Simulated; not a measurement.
# Te2Nb6, a composed functional: a self-consistent calculation at fixed positions

Program: an electronic-structure code (development build), plane waves with its own PAW datasets. The cell is disordered. It was generated, and needn't be a real material.

## Input

Lengths are in Å, energies in eV and positions fractional. Keys for the starting density, mixing and convergence are left out.

```yaml
crystal:
  lattice:
    - [4.890513, 0.128319, -0.27775]
    - [1.343909, 5.160648, 0.233591]
    - [0.492978, -0.324284, 5.989302]
  atoms:
    - { symbol: Te, position: [0.207041, 0.467226, 0.864183] }
    - { symbol: Te, position: [0.068703, 0.912888, 0.993095] }
    - { symbol: Nb, position: [0.807389, 0.772532, 0.621195] }
    - { symbol: Nb, position: [0.820694, 0.556581, 0.189176] }
    - { symbol: Nb, position: [0.293421, 0.792478, 0.383473] }
    - { symbol: Nb, position: [0.960519, 0.233087, 0.593823] }
    - { symbol: Nb, position: [0.461159, 0.2559, 0.402198] }
    - { symbol: Nb, position: [0.535371, 0.027149, 0.994499] }
kpoints:
  mp_grid: { grid: [4, 4, 3], shift: [0.0, 0.0, 0.0] }
magnetization:
  spin_polarized: false
scf:
  occupations: { method: fermi_dirac, width: 0.1382 }
  lower_state_search: "off"
hamiltonian:
  pseudopotentials: { kind: paw }
  xc: { exchange: r2scan, correlation: pbe }
basis:
  ecutwfc: 500
```

## Result

- Free energy: -41359.0889 eV per cell, -5169.8861 eV per atom (its zero depends on the PAW datasets)
- Energy extrapolated to zero smearing: -41358.8631 eV per cell
- Valence electrons: 110
- k-points at the start of the run: 26
- Spin: not polarised

Electrons near each atom are the smooth valence density's integral over a sphere (radii in Å: Te 1.40, Nb 1.40). The spheres may overlap, only waves up to 11 Å⁻¹ are summed, and the values aren't ionic charges.

| Atom | Electrons |
|---|---|
| Te 1 | 14.76 |
| Te 2 | 14.84 |
| Nb 3 | 11.66 |
| Nb 4 | 11.49 |
| Nb 5 | 11.62 |
| Nb 6 | 11.69 |
| Nb 7 | 11.52 |
| Nb 8 | 11.86 |

Long-wave Fourier components of the smooth valence density, as its integral over the cell times exp(-iG·r), in electrons:

| h k l | d, Å | Re | Im |
|---|---|---|---|
| 0 0 1 | 6.016 | 3.61 | 1.12 |
| 0 1 0 | 5.133 | 3.78 | 5.54 |
| 1 0 0 | 4.711 | 10.0 | -6.45 |
| 1 1 0 | 4.071 | -7.50 | 8.93 |
| 0 1 1 | 3.916 | 8.68 | 5.77 |
| 0 1 -1 | 3.894 | 0.94 | 5.97 |
| 1 0 1 | 3.749 | 6.41 | 5.16 |
| 1 0 -1 | 3.671 | 2.31 | -18.3 |
| 1 1 1 | 3.408 | -12.0 | 3.44 |
| 1 1 -1 | 3.336 | 5.83 | 13.1 |
| 1 -1 0 | 3.076 | -2.10 | -6.30 |
| 0 0 2 | 3.008 | 16.0 | 6.06 |
| 1 -1 1 | 2.751 | -20.0 | 4.21 |
| 1 -1 -1 | 2.728 | 15.2 | -9.43 |

This state isn't known to be the ground state.
